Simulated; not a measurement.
# Rh2ReMn, a composed functional: a self-consistent calculation at fixed positions

Program: an electronic-structure code (development build), plane waves with its own PAW datasets. The cell is a known structure type with other elements put in, then strained and with its atoms displaced. It was generated, and needn't be a real material.

## Input

Lengths are in Å, energies in eV and positions fractional. Keys for the starting density, mixing and convergence are left out.

```yaml
crystal:
  lattice:
    - [-0.013555, 2.864424, 2.841919]
    - [2.799275, 0.033431, 2.794933]
    - [2.805782, 2.823945, 0.026924]
  atoms:
    - { symbol: Rh, position: [0.251762, 0.243492, 0.252843] }
    - { symbol: Rh, position: [0.754138, 0.752924, 0.759348] }
    - { symbol: Re, position: [0.518501, 0.503419, 0.491868] }
    - { symbol: Mn, position: [0.013556, 0.019977, 0.970691] }
kpoints:
  mp_grid: { grid: [6, 6, 6], shift: [0.0, 0.0, 0.0] }
magnetization:
  spin_polarized: false
scf:
  occupations: { method: fermi_dirac }
  lower_state_search: "off"
hamiltonian:
  pseudopotentials: { kind: paw }
  xc: { exchange: r2scan, correlation: pbe }
basis:
  ecutwfc: 500
```

## Result

- Free energy: -27607.0298 eV per cell, -6901.7574 eV per atom (its zero depends on the PAW datasets)
- Energy extrapolated to zero smearing: -27606.9283 eV per cell
- Valence electrons: 64
- k-points at the start of the run: 112
- Spin: not polarised

Electrons near each atom are the smooth valence density's integral over a sphere (radii in Å: Rh 1.40, Re 1.40, Mn 1.40). The spheres may overlap, only waves up to 11 Å⁻¹ are summed, and the values aren't ionic charges.

| Atom | Electrons |
|---|---|
| Rh 1 | 17.36 |
| Rh 2 | 17.37 |
| Re 3 | 14.61 |
| Mn 4 | 15.68 |

Long-wave Fourier components of the smooth valence density, as its integral over the cell times exp(-iG·r), in electrons:

| h k l | d, Å | Re | Im |
|---|---|---|---|
| 1 0 0 | 3.288 | 2.19 | 0.11 |
| 1 1 1 | 3.267 | 0.73 | 0.55 |
| 0 0 1 | 3.226 | 2.34 | 1.54 |
| 0 1 0 | 3.216 | 2.64 | -1.17 |
| 1 0 1 | 2.827 | -2.58 | 1.66 |
| 0 1 1 | 2.809 | -2.53 | 1.38 |
| 1 1 0 | 2.804 | -2.83 | -3.04 |
| 2 1 1 | 2.017 | 25.5 | -2.63 |
| 1 -1 0 | 1.995 | 25.2 | -0.52 |
| 1 0 -1 | 1.992 | 24.9 | -2.47 |
| 1 1 2 | 1.990 | 25.0 | -0.10 |
| 1 2 1 | 1.978 | 24.7 | -2.04 |
| 0 1 -1 | 1.965 | 24.3 | -1.91 |
| 2 0 1 | 1.717 | 2.69 | 0.69 |

This state isn't known to be the ground state.
